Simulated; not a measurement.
# Cs4Se6Ge2, PBE with spin-orbit coupling: a self-consistent calculation at fixed positions

Program: an electronic-structure code (development build), plane waves with its own PAW datasets. The cell is a known structure type with other elements put in, then strained and with its atoms displaced. It was generated, and needn't be a real material.

## Input

Lengths are in Å, energies in eV and positions fractional. Keys for the starting density, mixing and convergence are left out.

```yaml
crystal:
  lattice:
    - [-0.149389, 7.01901, 0.030634]
    - [7.057192, -3.654904, -0.053374]
    - [-1.337464, 3.501365, -8.2411]
  atoms:
    - { symbol: Cs, position: [0.774993, 0.429531, 0.857267] }
    - { symbol: Cs, position: [0.179408, 0.562768, 0.190554] }
    - { symbol: Se, position: [0.119877, 0.837159, 0.605242] }
    - { symbol: Se, position: [0.94474, 0.205506, 0.405266] }
    - { symbol: Ge, position: [0.108642, 0.042568, 0.791377] }
    - { symbol: Ge, position: [0.882701, 0.956209, 0.169847] }
    - { symbol: Se, position: [0.309916, 0.051998, 0.030289] }
    - { symbol: Se, position: [0.711594, 0.012204, 0.995584] }
    - { symbol: Cs, position: [0.548948, 0.798537, 0.655754] }
    - { symbol: Cs, position: [0.394051, 0.189851, 0.36324] }
    - { symbol: Se, position: [0.310298, 0.372738, 0.805279] }
    - { symbol: Se, position: [0.712515, 0.628647, 0.235606] }
kpoints:
  mp_grid: { grid: [3, 3, 2], shift: [0.5, 0.0, 0.0] }
magnetization:
  noncollinear: true
  spin_orbit: true
scf:
  occupations: { method: fermi_dirac }
hamiltonian:
  pseudopotentials: { kind: paw_fr }
  xc: pbe
basis:
  ecutwfc: 420
```

## Result

- Free energy: -64113.0849 eV per cell, -5342.7571 eV per atom (its zero depends on the PAW datasets)
- Energy extrapolated to zero smearing: -64113.0794 eV per cell
- Valence electrons: 160
- k-points at the start of the run: 10
- Spin: spinor wavefunctions, with every site's spin moment under 0.01 μB

Electrons near each atom are the smooth valence density's integral over a sphere (radii in Å: Cs 1.40, Se 1.40, Ge 1.40). The spheres may overlap, only waves up to 11 Å⁻¹ are summed, and the values aren't ionic charges.

| Atom | Electrons |
|---|---|
| Cs 1 | 6.72 |
| Cs 2 | 6.72 |
| Se 3 | 15.45 |
| Se 4 | 15.03 |
| Ge 5 | 13.45 |
| Ge 6 | 12.84 |
| Se 7 | 14.99 |
| Se 8 | 14.98 |
| Cs 9 | 6.71 |
| Cs 10 | 6.74 |
| Se 11 | 15.09 |
| Se 12 | 15.02 |

Long-wave Fourier components of the smooth valence density, as its integral over the cell times exp(-iG·r), in electrons:

| h k l | d, Å | Re | Im |
|---|---|---|---|
| 0 0 1 | 8.263 | 20.0 | -1.98 |
| 0 1 0 | 6.903 | 36.3 | -7.57 |
| 1 -1 1 | 6.062 | 15.6 | 0.26 |
| 1 0 0 | 5.903 | 17.9 | -4.74 |
| 1 -1 0 | 5.824 | 32.4 | -2.41 |
| 0 1 -1 | 5.725 | 9.47 | -8.41 |
| 1 0 1 | 5.631 | 17.1 | 2.64 |
| 0 1 1 | 4.954 | 19.2 | -3.17 |
| 1 -1 2 | 4.294 | -49.6 | 8.39 |
| 1 0 -1 | 4.258 | -45.9 | 8.39 |
| 0 0 2 | 4.131 | -12.5 | -0.76 |
| 1 -1 -1 | 4.047 | -1.73 | -0.04 |
| 1 0 2 | 3.963 | -6.59 | 0.31 |
| 1 -2 1 | 3.927 | 11.5 | 3.62 |

This state isn't known to be the ground state.
